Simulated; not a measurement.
# Sn4Mg2Gd4, PBE: a self-consistent calculation at fixed positions

Program: an electronic-structure code (development build), plane waves with its own PAW datasets. The cell is a known structure type with other elements put in, then strained and with its atoms displaced. It was generated, and needn't be a real material.

## Input

Lengths are in Å, energies in eV and positions fractional. Keys for the starting density, mixing and convergence are left out.

```yaml
crystal:
  lattice:
    - [7.786672, -0.043974, 0.108146]
    - [-0.043974, 7.723909, -0.039475]
    - [0.063523, -0.023187, 4.603123]
  atoms:
    - { symbol: Sn, position: [0.119469, 0.617296, 0.491722] }
    - { symbol: Sn, position: [0.373673, 0.134974, 0.508905] }
    - { symbol: Sn, position: [0.895003, 0.383091, 0.491227] }
    - { symbol: Sn, position: [0.623099, 0.872504, 0.502524] }
    - { symbol: Mg, position: [0.007299, 0.003619, 0.493544] }
    - { symbol: Mg, position: [0.503853, 0.497668, 0.505841] }
    - { symbol: Gd, position: [0.170037, 0.326261, 0.001484] }
    - { symbol: Gd, position: [0.679443, 0.17689, 0.003061] }
    - { symbol: Gd, position: [0.812898, 0.670015, 0.001349] }
    - { symbol: Gd, position: [0.331737, 0.821594, 0.985904] }
kpoints:
  mp_grid: { grid: [3, 3, 4], shift: [0.5, 0.0, 0.5] }
magnetization:
  spin_polarized: false
scf:
  occupations: { method: fermi_dirac }
  lower_state_search: "off"
hamiltonian:
  pseudopotentials: { kind: paw }
  xc: pbe
basis:
  ecutwfc: 420
```

## Result

- Free energy: -65250.8138 eV per cell, -6525.0814 eV per atom (its zero depends on the PAW datasets)
- Energy extrapolated to zero smearing: -65249.0222 eV per cell
- Valence electrons: 148
- k-points at the start of the run: 18
- Spin: not polarised

Electrons near each atom are the smooth valence density's integral over a sphere (radii in Å: Sn 1.40, Mg 1.40, Gd 1.40). The spheres may overlap, only waves up to 11 Å⁻¹ are summed, and the values aren't ionic charges.

| Atom | Electrons |
|---|---|
| Sn 1 | 12.50 |
| Sn 2 | 12.40 |
| Sn 3 | 12.53 |
| Sn 4 | 12.41 |
| Mg 5 | 8.82 |
| Mg 6 | 8.84 |
| Gd 7 | 15.85 |
| Gd 8 | 15.80 |
| Gd 9 | 15.82 |
| Gd 10 | 15.81 |

Long-wave Fourier components of the smooth valence density, as its integral over the cell times exp(-iG·r), in electrons:

| h k l | d, Å | Re | Im |
|---|---|---|---|
| 1 0 0 | 7.784 | 0.45 | 0.01 |
| 0 1 0 | 7.723 | -2.66 | -0.85 |
| 1 -1 0 | 5.513 | -17.2 | 2.46 |
| 1 1 0 | 5.452 | -20.8 | -2.71 |
| 0 0 1 | 4.602 | -4.59 | 0.30 |
| 1 0 1 | 4.010 | -0.23 | -0.46 |
| 0 1 -1 | 3.970 | 1.38 | -0.71 |
| 0 1 1 | 3.936 | -0.57 | 1.61 |
| 1 0 -1 | 3.914 | -3.15 | 4.52 |
| 2 0 0 | 3.892 | -11.3 | -2.07 |
| 0 2 0 | 3.862 | -13.4 | -0.51 |
| 1 -1 1 | 3.580 | -6.61 | 1.21 |
| 1 1 1 | 3.538 | -2.81 | -1.61 |
| 1 1 -1 | 3.495 | -4.80 | -1.80 |

This state isn't known to be the ground state.
